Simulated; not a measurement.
# InRbSe2, HSE06: a self-consistent calculation at fixed positions

Program: an electronic-structure code (development build), plane waves with its own PAW datasets. The cell is a known structure type with other elements put in, at an estimated volume. It was generated, and needn't be a real material.

## Input

Lengths are in Å, energies in eV and positions fractional. Keys for the starting density, mixing and convergence are left out.

```yaml
crystal:
  lattice:
    - [2.106234, 3.648099, 0.0]
    - [-2.106234, 3.648099, 0.0]
    - [0.0, -2.432066, 7.343851]
  atoms:
    - { symbol: In, position: [0.0, 0.0, 0.0] }
    - { symbol: Rb, position: [0.5, 0.5, 0.5] }
    - { symbol: Se, position: [0.26, 0.26, 0.78] }
    - { symbol: Se, position: [0.74, 0.74, 0.22] }
kpoints:
  mp_grid: { grid: [3, 3, 2], shift: [0, 0, 0] }
magnetization:
  spin_polarized: false
scf:
  occupations: { method: fermi_dirac, width: 0.0585 }
hamiltonian:
  pseudopotentials: { kind: paw }
  xc: hse06
basis:
  ecutwfc: 420
```

## Result

The hybrid ran on the mesh above. Its free energy and density were then corrected to a 5×5×3 mesh, by adding the change that a PBE run showed between the two meshes.

- Free energy: -19815.7950 eV per cell, -4953.9487 eV per atom (its zero depends on the PAW datasets)
- Valence electrons: 54
- k-points at the start of the run: 8
- Spin: not polarised

Electrons near each atom are the smooth valence density's integral over a sphere (radii in Å: In 1.40, Rb 1.40, Se 1.40). The spheres may overlap, only waves up to 11 Å⁻¹ are summed, and the values aren't ionic charges.

| Atom | Electrons |
|---|---|
| In 1 | 11.12 |
| Rb 2 | 7.54 |
| Se 3 | 15.00 |
| Se 4 | 15.00 |

Long-wave Fourier components of the smooth valence density, as the integral over the cell of the density times exp(-iG·r), in electrons:

| h k l | d, Å | Re | Im |
|---|---|---|---|
| 0 0 1 | 7.344 | 9.51 | 0.00 |
| 0 0 2 | 3.672 | -8.92 | 0.00 |
| 0 1 0 | 3.599 | 1.94 | 0.00 |
| 1 1 -1 | 3.599 | 1.94 | 0.00 |
| 1 0 0 | 3.599 | 1.94 | 0.00 |
| 1 1 0 | 3.463 | -10.4 | 0.00 |
| 0 1 -1 | 3.463 | -10.4 | 0.00 |
| 1 0 -1 | 3.463 | -10.4 | 0.00 |
| 0 1 1 | 3.042 | 33.2 | 0.00 |
| 1 0 1 | 3.042 | 33.2 | 0.00 |
| 1 1 -2 | 3.042 | 33.2 | 0.00 |
| 0 1 -2 | 2.810 | -3.19 | 0.00 |
| 1 1 1 | 2.810 | -3.19 | 0.00 |
| 1 0 -2 | 2.810 | -3.19 | 0.00 |

This state isn't known to be the ground state.
